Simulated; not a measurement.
# Eu2O2I2, PBEsol: a self-consistent calculation at fixed positions

Program: an electronic-structure code (development build), plane waves with its own PAW datasets. The cell is a known structure type with other elements put in, then strained and with its atoms displaced. It was generated, and needn't be a real material.

## Input

Lengths are in Å, energies in eV and positions fractional. Keys for the starting density, mixing and convergence are left out.

```yaml
crystal:
  lattice:
    - [4.263511, -0.020344, 0.050377]
    - [-0.020344, 4.22557, -0.00268]
    - [0.102898, -0.005474, 8.649755]
  atoms:
    - { symbol: Eu, position: [0.989785, 0.457866, 0.144443], spin: 7, spin_axis: [0.62549, 0.41755, 0.6591] }
    - { symbol: Eu, position: [0.527935, 0.01851, 0.845629], spin: 7, spin_axis: [0.38031, 0.92008, 0.09394] }
    - { symbol: O, position: [0.010987, 0.051372, 0.974812] }
    - { symbol: O, position: [0.513858, 0.460839, 0.00335] }
    - { symbol: I, position: [0.969137, 0.46048, 0.655708] }
    - { symbol: I, position: [0.461368, 0.989512, 0.347434] }
kpoints:
  mp_grid: { grid: [4, 4, 2], shift: [0.5, 0.5, 0.0] }
magnetization:
  noncollinear: true
  spin_orbit: false
scf:
  occupations: { method: fermi_dirac }
hamiltonian:
  pseudopotentials: { kind: paw }
  xc: pbesol
total_charge: 1
basis:
  ecutwfc: 420
```

## Result

- Free energy: -33330.3845 eV per cell, -5555.0641 eV per atom (its zero depends on the PAW datasets)
- Energy extrapolated to zero smearing: -33330.2116 eV per cell
- Valence electrons: 79
- k-points at the start of the run: 16
- Spin: spinor wavefunctions
- Total spin moment of the cell: about (6.2, 7.9, 4.7) μB

Electrons near each atom are the smooth valence density's integral over a sphere (radii in Å: Eu 1.40, O 0.95, I 1.40). The spheres may overlap, only waves up to 11 Å⁻¹ are summed, and the values aren't ionic charges. The spin moments are the program's own, under a smooth weight round each atom that overlaps its neighbours', so an atom can show some of a neighbour's spin and they needn't add up to the total.

| Atom | Electrons | Spin moment (x, y, z), μB |
|---|---|---|
| Eu 1 | 14.58 | 3.32, 4.27, 2.55 |
| Eu 2 | 14.59 | 3.30, 4.25, 2.54 |
| O 3 | 5.51 | -0.16, -0.20, -0.12 |
| O 4 | 5.50 | -0.17, -0.22, -0.13 |
| I 5 | 14.97 | -0.11, -0.14, -0.08 |
| I 6 | 14.95 | -0.10, -0.12, -0.07 |

Long-wave Fourier components of the smooth valence density, as its integral over the cell times exp(-iG·r), in electrons:

| h k l | d, Å | Re | Im |
|---|---|---|---|
| 0 0 1 | 8.648 | 12.0 | 1.55 |
| 0 0 2 | 4.324 | -6.27 | 1.17 |
| 1 0 0 | 4.263 | 0.28 | 2.42 |
| 0 1 0 | 4.225 | 0.60 | -9.90 |
| 1 0 1 | 3.860 | -4.67 | 4.10 |
| 0 1 -1 | 3.798 | -3.01 | -3.66 |
| 0 1 1 | 3.795 | 1.14 | -4.86 |
| 1 0 -1 | 3.788 | 6.04 | 0.01 |
| 1 0 2 | 3.072 | 3.79 | -36.2 |
| 0 1 -2 | 3.024 | 2.71 | -38.9 |
| 0 1 2 | 3.020 | -5.21 | 37.4 |
| 1 -1 0 | 3.015 | -30.4 | 0.92 |
| 1 0 -2 | 3.000 | -2.76 | 34.3 |
| 1 1 0 | 2.987 | -28.1 | -8.65 |

This state isn't known to be the ground state.
